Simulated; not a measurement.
# Cu6S4K2, PBE: a self-consistent calculation at fixed positions

Program: an electronic-structure code (development build), plane waves with its own PAW datasets. The cell is disordered. It was generated, and needn't be a real material.

## Input

Lengths are in Å, energies in eV and positions fractional. Keys for the starting density, mixing and convergence are left out.

```yaml
crystal:
  lattice:
    - [6.082071, 1.0192, -0.583853]
    - [0.091198, 5.78796, -0.268365]
    - [-0.026392, 0.238936, 6.543439]
  atoms:
    - { symbol: Cu, position: [0.587073, 0.240123, 0.628744] }
    - { symbol: Cu, position: [0.176515, 0.447092, 0.778306] }
    - { symbol: S, position: [0.815081, 0.02282, 0.17096] }
    - { symbol: S, position: [0.328921, 0.109357, 0.00164] }
    - { symbol: Cu, position: [0.505573, 0.968154, 0.338019] }
    - { symbol: Cu, position: [0.566731, 0.848625, 0.804846] }
    - { symbol: K, position: [0.494502, 0.518078, 0.131474] }
    - { symbol: K, position: [0.093731, 0.31112, 0.341869] }
    - { symbol: Cu, position: [0.143584, 0.920321, 0.668466] }
    - { symbol: Cu, position: [0.737826, 0.608494, 0.528317] }
    - { symbol: S, position: [0.819119, 0.424979, 0.864004] }
    - { symbol: S, position: [0.025538, 0.711558, 0.041551] }
kpoints:
  mp_grid: { grid: [3, 3, 3], shift: [0.0, 0.0, 0.5] }
magnetization:
  spin_polarized: false
scf:
  occupations: { method: fermi_dirac }
  lower_state_search: "off"
hamiltonian:
  pseudopotentials: { kind: paw }
  xc: pbe
basis:
  ecutwfc: 420
```

## Result

- Free energy: -46430.6292 eV per cell, -3869.2191 eV per atom (its zero depends on the PAW datasets)
- Energy extrapolated to zero smearing: -46430.5433 eV per cell
- Valence electrons: 156
- k-points at the start of the run: 14
- Spin: not polarised

Electrons near each atom are the smooth valence density's integral over a sphere (radii in Å: Cu 1.40, S 1.32, K 1.40). The spheres may overlap, only waves up to 11 Å⁻¹ are summed, and the values aren't ionic charges.

| Atom | Electrons |
|---|---|
| Cu 1 | 18.34 |
| Cu 2 | 18.43 |
| S 3 | 5.26 |
| S 4 | 5.34 |
| Cu 5 | 18.45 |
| Cu 6 | 18.38 |
| K 7 | 7.99 |
| K 8 | 7.95 |
| Cu 9 | 18.03 |
| Cu 10 | 18.36 |
| S 11 | 5.32 |
| S 12 | 5.28 |

Long-wave Fourier components of the smooth valence density, as the integral over the cell of the density times exp(-iG·r), in electrons:

| h k l | d, Å | Re | Im |
|---|---|---|---|
| 0 0 1 | 6.520 | -22.1 | 36.6 |
| 1 0 0 | 6.063 | -26.2 | 4.30 |
| 0 1 0 | 5.696 | 6.66 | 6.69 |
| 1 0 -1 | 4.658 | -0.63 | -19.6 |
| 1 1 0 | 4.595 | -29.9 | -7.36 |
| 0 1 1 | 4.305 | -8.60 | -5.72 |
| 0 1 -1 | 4.274 | -0.46 | 10.7 |
| 1 0 1 | 4.249 | 15.2 | -10.0 |
| 1 1 -1 | 3.874 | 7.31 | 5.45 |
| 1 -1 0 | 3.816 | -11.6 | -4.00 |
| 1 1 1 | 3.648 | -2.66 | 13.5 |
| 1 -1 -1 | 3.387 | -4.55 | 26.4 |
| 0 0 2 | 3.260 | -25.9 | -6.47 |
| 1 -1 1 | 3.207 | 8.50 | 23.1 |

This state isn't known to be the ground state.
